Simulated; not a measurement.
# Co4Tb2, PBE: a self-consistent calculation at fixed positions

Program: an electronic-structure code (development build), plane waves with its own PAW datasets. The cell is strained, with displaced atoms. It was generated, and needn't be a real material.

## Input

Lengths are in Å, energies in eV and positions fractional. Keys for the starting density, mixing and convergence are left out.

```yaml
crystal:
  lattice:
    - [5.146676, -0.022521, 0.053829]
    - [-2.592842, 4.485999, -0.040908]
    - [0.057137, -2.996404, 4.188036]
  atoms:
    - { symbol: Co, position: [0.519216, 0.024824, 0.025984] }
    - { symbol: Co, position: [0.963614, 0.47264, 0.00236] }
    - { symbol: Co, position: [0.469809, 0.460234, 0.934581] }
    - { symbol: Co, position: [0.491376, 0.991527, 0.506919] }
    - { symbol: Tb, position: [0.130237, 0.230526, 0.353937] }
    - { symbol: Tb, position: [0.886138, 0.755927, 0.617387] }
kpoints:
  mp_grid: { grid: [4, 5, 4], shift: [0.5, 0.0, 0.5] }
magnetization:
  spin_polarized: false
scf:
  occupations: { method: fermi_dirac }
  lower_state_search: "off"
hamiltonian:
  pseudopotentials: { kind: paw }
  xc: pbe
basis:
  ecutwfc: 420
```

## Result

- Free energy: -40382.4191 eV per cell, -6730.4032 eV per atom (its zero depends on the PAW datasets)
- Energy extrapolated to zero smearing: -40381.5657 eV per cell
- Valence electrons: 106
- k-points at the start of the run: 40
- Spin: not polarised

Electrons near each atom are the smooth valence density's integral over a sphere (radii in Å: Co 1.39, Tb 1.40). The spheres may overlap, only waves up to 11 Å⁻¹ are summed, and the values aren't ionic charges.

| Atom | Electrons |
|---|---|
| Co 1 | 16.67 |
| Co 2 | 16.69 |
| Co 3 | 16.70 |
| Co 4 | 16.68 |
| Tb 5 | 17.04 |
| Tb 6 | 17.06 |

Long-wave Fourier components of the smooth valence density, as its integral over the cell times exp(-iG·r), in electrons:

| h k l | d, Å | Re | Im |
|---|---|---|---|
| 0 1 -1 | 4.222 | -8.89 | -2.60 |
| 1 0 0 | 4.209 | -8.23 | 0.43 |
| 1 -1 0 | 4.188 | -7.48 | -4.25 |
| 0 0 1 | 4.178 | 8.17 | 2.09 |
| 1 -1 1 | 3.681 | -1.25 | 5.39 |
| 0 1 0 | 3.631 | 2.57 | -7.09 |
| 1 0 -1 | 3.600 | 0.49 | 7.00 |
| 1 -2 1 | 2.591 | 20.3 | -5.05 |
| 1 0 1 | 2.579 | -18.1 | -1.50 |
| 0 1 -2 | 2.574 | -18.4 | 10.3 |
| 2 -1 0 | 2.573 | 20.6 | -8.05 |
| 1 1 -1 | 2.571 | 21.1 | -3.31 |
| 1 -1 -1 | 2.542 | -20.7 | -4.09 |
| 1 -2 2 | 2.217 | -32.4 | -4.31 |

This state isn't known to be the ground state.
